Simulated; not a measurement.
# K2H2F4, PBE: a self-consistent calculation at fixed positions

Program: an electronic-structure code (development build), plane waves with its own PAW datasets. The cell is strained, with displaced atoms. It was generated, and needn't be a real material.

## Input

Lengths are in Å, energies in eV and positions fractional. Keys for the starting density, mixing and convergence are left out.

```yaml
crystal:
  lattice:
    - [-2.75304, 2.715958, 3.411594]
    - [2.780518, -2.752742, 3.465098]
    - [2.805594, 2.805296, -3.44222]
  atoms:
    - { symbol: K, position: [0.254357, 0.260027, 0.998993] }
    - { symbol: K, position: [0.739914, 0.752222, 0.991643] }
    - { symbol: H, position: [0.50813, 0.009305, 0.490832] }
    - { symbol: H, position: [0.984572, 0.494304, 0.493169] }
    - { symbol: F, position: [0.640423, 0.153041, 0.782832] }
    - { symbol: F, position: [0.146691, 0.363703, 0.490432] }
    - { symbol: F, position: [0.351963, 0.855912, 0.208071] }
    - { symbol: F, position: [0.864589, 0.637227, 0.501469] }
kpoints:
  mp_grid: { grid: [4, 4, 5], shift: [0.5, 0.0, 0.0] }
magnetization:
  spin_polarized: false
scf:
  occupations: { method: fermi_dirac }
  lower_state_search: "off"
hamiltonian:
  pseudopotentials: { kind: paw }
  xc: pbe
basis:
  ecutwfc: 420
```

## Result

- Free energy: -6347.6378 eV per cell, -793.4547 eV per atom (its zero depends on the PAW datasets)
- Energy extrapolated to zero smearing: -6347.6378 eV per cell
- Valence electrons: 48
- k-points at the start of the run: 40
- Spin: not polarised

Electrons near each atom are the smooth valence density's integral over a sphere (radii in Å: K 1.40, H 0.66, F 0.96). The spheres may overlap, only waves up to 11 Å⁻¹ are summed, and the values aren't ionic charges.

| Atom | Electrons |
|---|---|
| K 1 | 7.85 |
| K 2 | 7.85 |
| H 3 | 0.91 |
| H 4 | 1.13 |
| F 5 | 6.77 |
| F 6 | 6.79 |
| F 7 | 6.78 |
| F 8 | 6.84 |

Long-wave Fourier components of the smooth valence density, as its integral over the cell times exp(-iG·r), in electrons:

| h k l | d, Å | Re | Im |
|---|---|---|---|
| 0 1 0 | 4.353 | -1.07 | -0.26 |
| 0 1 -1 | 4.328 | 0.46 | 0.30 |
| 1 0 -1 | 4.318 | -0.06 | 0.39 |
| 1 0 0 | 4.282 | -0.39 | -0.42 |
| 0 0 1 | 3.964 | 1.76 | 0.08 |
| 1 -1 0 | 3.889 | 0.99 | -0.03 |
| 1 1 -1 | 3.438 | 13.3 | -0.62 |
| 1 -1 -1 | 2.793 | 5.36 | 0.31 |
| 1 -1 1 | 2.760 | 6.52 | 0.70 |
| 1 1 -2 | 2.600 | -17.6 | 1.52 |
| 1 1 0 | 2.595 | -16.9 | 0.53 |
| 0 2 -1 | 2.593 | -18.4 | 1.81 |
| 2 0 -1 | 2.559 | -17.0 | -0.45 |
| 0 1 1 | 2.361 | 14.2 | 0.17 |

This state isn't known to be the ground state.
